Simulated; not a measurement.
# Na2P4In2K4, r2SCAN: a self-consistent calculation at fixed positions

Program: an electronic-structure code (development build), plane waves with its own PAW datasets. The cell is a known structure type with other elements put in, at an estimated volume. It was generated, and needn't be a real material.

## Input

Lengths are in Å, energies in eV and positions fractional. Keys for the starting density, mixing and convergence are left out.

```yaml
crystal:
  lattice:
    - [0.0, 0.0, 6.723961]
    - [6.712066, 0.0, 0.0]
    - [3.356033, 7.577579, -3.361981]
  atoms:
    - { symbol: Na, position: [0.25, 0.0, 0.0] }
    - { symbol: Na, position: [0.75, 0.0, 0.0] }
    - { symbol: P, position: [0.60102, 0.61508, 0.20204] }
    - { symbol: P, position: [0.39898, 0.38492, 0.79796] }
    - { symbol: P, position: [0.89898, 0.81712, 0.79796] }
    - { symbol: P, position: [0.10102, 0.18288, 0.20204] }
    - { symbol: In, position: [0.75, 0.5, 0.0] }
    - { symbol: In, position: [0.25, 0.5, 0.0] }
    - { symbol: K, position: [0.8239, 0.41513, 0.6478] }
    - { symbol: K, position: [0.1761, 0.58487, 0.3522] }
    - { symbol: K, position: [0.6761, 0.06293, 0.3522] }
    - { symbol: K, position: [0.3239, 0.93707, 0.6478] }
kpoints:
  mp_grid: { grid: [3, 3, 3], shift: [0.0, 0.0, 0.5] }
magnetization:
  spin_polarized: false
scf:
  occupations: { method: gaussian, width: 0.0312 }
  lower_state_search: "off"
hamiltonian:
  pseudopotentials: { kind: paw }
  xc: r2scan
basis:
  ecutwfc: 500
```

## Result

- Free energy: -23414.3876 eV per cell, -1951.1990 eV per atom (its zero depends on the PAW datasets)
- Energy extrapolated to zero smearing: -23414.3876 eV per cell
- Valence electrons: 100
- k-points at the start of the run: 8
- Spin: not polarised

Electrons near each atom are the smooth valence density's integral over a sphere (radii in Å: Na 1.40, P 1.39, In 1.40, K 1.40). The spheres may overlap, only waves up to 11 Å⁻¹ are summed, and the values aren't ionic charges.

| Atom | Electrons |
|---|---|
| Na 1 | 8.31 |
| Na 2 | 8.31 |
| P 3 | 4.37 |
| P 4 | 4.37 |
| P 5 | 4.37 |
| P 6 | 4.37 |
| In 7 | 11.43 |
| In 8 | 11.43 |
| K 9 | 7.83 |
| K 10 | 7.83 |
| K 11 | 7.83 |
| K 12 | 7.83 |

Long-wave Fourier components of the smooth valence density, as its integral over the cell times exp(-iG·r), in electrons:

| h k l | d, Å | Re | Im |
|---|---|---|---|
| 0 0 1 | 7.578 | 26.5 | 0.00 |
| 0 1 0 | 6.137 | -7.87 | 0.00 |
| 0 1 1 | 6.137 | -7.87 | 0.00 |
| 0 1 2 | 4.036 | -4.40 | 0.00 |
| 0 1 -1 | 4.036 | -4.40 | 0.00 |
| 1 1 1 | 4.025 | 8.56 | 0.00 |
| 1 1 -1 | 4.025 | -8.56 | 0.00 |
| 1 -1 0 | 4.025 | -8.56 | 0.00 |
| 1 -1 -2 | 4.025 | 8.56 | 0.00 |
| 0 0 2 | 3.789 | 16.3 | 0.00 |
| 2 0 -1 | 3.362 | 1.13 | 0.00 |
| 0 2 1 | 3.356 | 0.25 | 0.00 |
| 2 0 0 | 3.073 | -39.1 | 0.00 |
| 2 0 -2 | 3.073 | -39.1 | 0.00 |

This state isn't known to be the ground state.
